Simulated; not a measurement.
# HoSn3, PBE: a self-consistent calculation at fixed positions

Program: an electronic-structure code (development build), plane waves with its own PAW datasets. The cell is a known structure type with other elements put in, then strained and with its atoms displaced. It was generated, and needn't be a real material.

## Input

Lengths are in Å, energies in eV and positions fractional. Keys for the starting density, mixing and convergence are left out.

```yaml
crystal:
  lattice:
    - [4.576432, 0.055746, -0.096699]
    - [0.055746, 4.596024, 0.005007]
    - [-0.096699, 0.005007, 4.50032]
  atoms:
    - { symbol: Ho, position: [0.012771, 0.008579, 0.000289] }
    - { symbol: Sn, position: [0.01701, 0.488325, 0.509786] }
    - { symbol: Sn, position: [0.525474, 0.00598, 0.524537] }
    - { symbol: Sn, position: [0.470153, 0.506496, 0.971444] }
kpoints:
  mp_grid: { grid: [4, 4, 4], shift: [0.0, 0.0, 0.5] }
magnetization:
  spin_polarized: false
scf:
  occupations: { method: fermi_dirac }
  lower_state_search: "off"
hamiltonian:
  pseudopotentials: { kind: paw }
  xc: pbe
basis:
  ecutwfc: 420
```

## Result

- Free energy: -29391.2380 eV per cell, -7347.8095 eV per atom (its zero depends on the PAW datasets)
- Energy extrapolated to zero smearing: -29390.9292 eV per cell
- Valence electrons: 63
- k-points at the start of the run: 32
- Spin: not polarised

Electrons near each atom are the smooth valence density's integral over a sphere (radii in Å: Ho 1.40, Sn 1.40). The spheres may overlap, only waves up to 11 Å⁻¹ are summed, and the values aren't ionic charges.

| Atom | Electrons |
|---|---|
| Ho 1 | 19.08 |
| Sn 2 | 12.33 |
| Sn 3 | 12.31 |
| Sn 4 | 12.33 |

Long-wave Fourier components of the smooth valence density, as its integral over the cell times exp(-iG·r), in electrons:

| h k l | d, Å | Re | Im |
|---|---|---|---|
| 0 1 0 | 4.595 | 6.20 | -1.67 |
| 1 0 0 | 4.572 | 6.40 | -2.80 |
| 0 0 1 | 4.497 | 6.14 | 4.16 |
| 1 1 0 | 3.281 | 5.54 | 1.36 |
| 1 0 -1 | 3.277 | 5.56 | -0.88 |
| 0 1 1 | 3.219 | 5.76 | -0.22 |
| 0 1 -1 | 3.209 | 5.69 | 1.28 |
| 1 -1 0 | 3.202 | 5.49 | 4.17 |
| 1 0 1 | 3.140 | 5.67 | -5.37 |
| 1 1 -1 | 2.687 | 34.5 | -2.03 |
| 1 -1 -1 | 2.649 | 34.1 | -0.59 |
| 1 1 1 | 2.615 | 32.7 | -2.50 |
| 1 -1 1 | 2.570 | 32.0 | -1.14 |
| 0 2 0 | 2.297 | 29.3 | -1.25 |

This state isn't known to be the ground state.
